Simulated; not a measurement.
# TlAlF4, a composed functional: a self-consistent calculation at fixed positions

Program: an electronic-structure code (development build), plane waves with its own PAW datasets. The cell is a known structure type with other elements put in, at an estimated volume, with no exact symmetry. It was generated, and needn't be a real material.

## Input

Lengths are in Å, energies in eV and positions fractional. Keys for the starting density, mixing and convergence are left out.

```yaml
crystal:
  lattice:
    - [3.48486074, -0.00438135, 0.0070688]
    - [-0.00438135, 3.50122854, 0.01835286]
    - [0.0124737, 0.0323844, 6.20059216]
  atoms:
    - { symbol: Tl, position: [0.004961, 0.939999, 0.941064] }
    - { symbol: Al, position: [0.54587, 0.504986, 0.52124] }
    - { symbol: F, position: [0.475004, 0.034408, 0.52198] }
    - { symbol: F, position: [0.955064, 0.513568, 0.511376] }
    - { symbol: F, position: [0.461597, 0.499825, 0.201227] }
    - { symbol: F, position: [0.448691, 0.499129, 0.772182] }
kpoints:
  mp_grid: { grid: [5, 5, 3], shift: [0.0, 0.5, 0.0] }
magnetization:
  spin_polarized: false
scf:
  occupations: { method: fermi_dirac }
  lower_state_search: "off"
hamiltonian:
  pseudopotentials: { kind: paw }
  xc: { exchange: { rpbe: 0.27, b88: 0.73 }, correlation: lyp }
total_charge: -2
basis:
  ecutwfc: 420
```

## Result

- Free energy: -15230.1384 eV per cell, -2538.3564 eV per atom (its zero depends on the PAW datasets)
- Energy extrapolated to zero smearing: -15230.1027 eV per cell
- Valence electrons: 46
- k-points at the start of the run: 38
- Spin: not polarised

Electrons near each atom are the smooth valence density's integral over a sphere (radii in Å: Tl 1.40, Al 1.40, F 0.96). The spheres may overlap, only waves up to 11 Å⁻¹ are summed, and the values aren't ionic charges.

| Atom | Electrons |
|---|---|
| Tl 1 | 11.67 |
| Al 2 | 7.57 |
| F 3 | 6.94 |
| F 4 | 7.01 |
| F 5 | 6.77 |
| F 6 | 6.95 |

Long-wave Fourier components of the smooth valence density, as its integral over the cell times exp(-iG·r), in electrons:

| h k l | d, Å | Re | Im |
|---|---|---|---|
| 0 0 1 | 6.200 | -1.60 | 5.83 |
| 0 1 0 | 3.501 | -4.98 | 2.15 |
| 1 0 0 | 3.485 | -4.02 | -2.47 |
| 0 0 2 | 3.100 | 6.48 | 0.64 |
| 0 1 1 | 3.062 | 3.63 | 5.64 |
| 1 0 1 | 3.043 | 5.27 | 0.38 |
| 0 1 -1 | 3.035 | 5.13 | 0.61 |
| 1 0 -1 | 3.033 | 4.29 | -3.76 |
| 1 -1 0 | 2.473 | 5.41 | -3.16 |
| 1 1 0 | 2.467 | 4.89 | 3.81 |
| 0 1 2 | 2.333 | 9.96 | 4.75 |
| 1 0 2 | 2.321 | 11.4 | 8.24 |
| 1 0 -2 | 2.312 | 11.6 | -2.44 |
| 0 1 -2 | 2.309 | 12.7 | -3.19 |

This state isn't known to be the ground state.
